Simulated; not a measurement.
# Tl2, r2SCAN: a self-consistent calculation at fixed positions

Program: an electronic-structure code (development build), plane waves with its own PAW datasets. The cell is a known structure type with other elements put in, then strained and with its atoms displaced. It was generated, and needn't be a real material.

## Input

Lengths are in Å, energies in eV and positions fractional. Keys for the starting density, mixing and convergence are left out.

```yaml
crystal:
  lattice:
    - [3.261688, 0.017192, -0.001239]
    - [-1.615955, 2.829905, 0.01402]
    - [-0.001983, 0.024751, 5.223499]
  atoms:
    - { symbol: Tl, position: [0.335997, 0.67101, 0.252813] }
    - { symbol: Tl, position: [0.655042, 0.321627, 0.746612] }
kpoints:
  mp_grid: { grid: [6, 6, 4], shift: [0.5, 0.0, 0.5] }
magnetization:
  spin_polarized: false
scf:
  occupations: { method: fermi_dirac }
  lower_state_search: "off"
hamiltonian:
  pseudopotentials: { kind: paw }
  xc: r2scan
basis:
  ecutwfc: 500
```

## Result

- Free energy: -22916.8529 eV per cell, -11458.4265 eV per atom (its zero depends on the PAW datasets)
- Energy extrapolated to zero smearing: -22916.8412 eV per cell
- Valence electrons: 26
- k-points at the start of the run: 72
- Spin: not polarised

Electrons near each atom are the smooth valence density's integral over a sphere (radii in Å: Tl 1.40). The spheres may overlap, only waves up to 11 Å⁻¹ are summed, and the values aren't ionic charges.

| Atom | Electrons |
|---|---|
| Tl 1 | 11.37 |
| Tl 2 | 11.37 |

Long-wave Fourier components of the smooth valence density, as its integral over the cell times exp(-iG·r), in electrons:

| h k l | d, Å | Re | Im |
|---|---|---|---|
| 0 0 1 | 5.223 | -0.40 | 0.00 |
| 1 0 0 | 2.841 | -7.01 | -0.20 |
| 0 1 0 | 2.838 | -5.94 | -0.14 |
| 1 -1 0 | 2.815 | -6.51 | -0.03 |
| 0 0 2 | 2.612 | -11.7 | -0.04 |
| 0 1 1 | 2.504 | 9.94 | 0.25 |
| 1 0 1 | 2.500 | -9.17 | -0.28 |
| 1 0 -1 | 2.491 | 9.37 | 0.25 |
| 0 1 -1 | 2.484 | -9.63 | -0.20 |
| 1 -1 -1 | 2.484 | -9.32 | -0.03 |
| 1 -1 1 | 2.473 | 9.48 | 0.06 |
| 0 1 2 | 1.931 | 2.99 | 0.08 |
| 1 0 2 | 1.927 | 4.04 | 0.13 |
| 1 -1 -2 | 1.920 | 3.78 | 0.01 |

This state isn't known to be the ground state.
